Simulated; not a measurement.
# Ce2Sn4Ni4, PBE: a self-consistent calculation at fixed positions

Program: an electronic-structure code (development build), plane waves with its own PAW datasets. The cell matches entry 1525303 of the Crystallography Open Database, at 1.035 times its volume per atom.

## Input

Lengths are in Å, energies in eV and positions fractional. Keys for the starting density, mixing and convergence are left out.

```yaml
crystal:
  lattice:
    - [0.0, 0.0, 10.25591981]
    - [4.48671206, 0.0, 0.0]
    - [0.0, 4.48671206, 0.0]
  atoms:
    - { symbol: Ce, position: [0.0, 0.0, 0.0] }
    - { symbol: Ce, position: [0.5, 0.5, 0.5] }
    - { symbol: Sn, position: [0.371, 0.0, 0.0] }
    - { symbol: Sn, position: [0.871, 0.5, 0.5] }
    - { symbol: Sn, position: [0.129, 0.5, 0.5] }
    - { symbol: Sn, position: [0.629, 0.0, 0.0] }
    - { symbol: Ni, position: [0.25, 0.0, 0.5] }
    - { symbol: Ni, position: [0.75, 0.5, 0.0] }
    - { symbol: Ni, position: [0.25, 0.5, 0.0] }
    - { symbol: Ni, position: [0.75, 0.0, 0.5] }
kpoints:
  mp_grid: { grid: [2, 4, 4], shift: [0.0, 0.5, 0.5] }
magnetization:
  spin_polarized: true
scf:
  occupations: { method: fermi_dirac }
hamiltonian:
  pseudopotentials: { kind: paw }
  xc: pbe
basis:
  ecutwfc: 420
```

## Result

- Free energy: -60611.2067 eV per cell, -6061.1207 eV per atom (its zero depends on the PAW datasets)
- Energy extrapolated to zero smearing: -60610.9380 eV per cell
- Valence electrons: 152
- k-points at the start of the run: 6
- Spin: collinear
- Total spin moment of the cell: about 1.8 μB

Electrons near each atom are the smooth valence density's integral over a sphere (radii in Å: Ce 1.40, Sn 1.40, Ni 1.38). The spheres may overlap, only waves up to 11 Å⁻¹ are summed, and the values aren't ionic charges. The spin moments are the program's own, from other spheres that don't overlap.

| Atom | Electrons | Spin moment, μB |
|---|---|---|
| Ce 1 | 9.19 | 0.83 |
| Ce 2 | 9.19 | 0.83 |
| Sn 3 | 12.55 | 0.00 |
| Sn 4 | 12.55 | 0.00 |
| Sn 5 | 12.55 | 0.00 |
| Sn 6 | 12.55 | 0.00 |
| Ni 7 | 17.64 | 0.00 |
| Ni 8 | 17.64 | 0.00 |
| Ni 9 | 17.64 | 0.00 |
| Ni 10 | 17.64 | 0.00 |

Long-wave Fourier components of the smooth valence density, as the integral over the cell of the density times exp(-iG·r), in electrons:

| h k l | d, Å | Re | Im |
|---|---|---|---|
| 2 0 0 | 5.128 | -50.6 | 0.00 |
| 1 0 1 | 4.111 | -14.3 | 0.00 |
| 1 0 -1 | 4.111 | -14.3 | 0.00 |
| 1 1 0 | 4.111 | -14.3 | 0.00 |
| 1 -1 0 | 4.111 | -14.3 | 0.00 |
| 0 1 1 | 3.173 | -12.0 | 0.00 |
| 0 1 -1 | 3.173 | -12.0 | 0.00 |
| 3 0 1 | 2.719 | 30.1 | 0.00 |
| 3 0 -1 | 2.719 | 30.1 | 0.00 |
| 3 1 0 | 2.719 | 30.1 | 0.00 |
| 3 -1 0 | 2.719 | 30.1 | 0.00 |
| 2 1 1 | 2.698 | 57.5 | 0.00 |
| 2 1 -1 | 2.698 | 57.5 | 0.00 |
| 2 -1 1 | 2.698 | 57.5 | 0.00 |

This state isn't known to be the ground state. An open f shell has many self-consistent states, and a run often ends in a higher one.
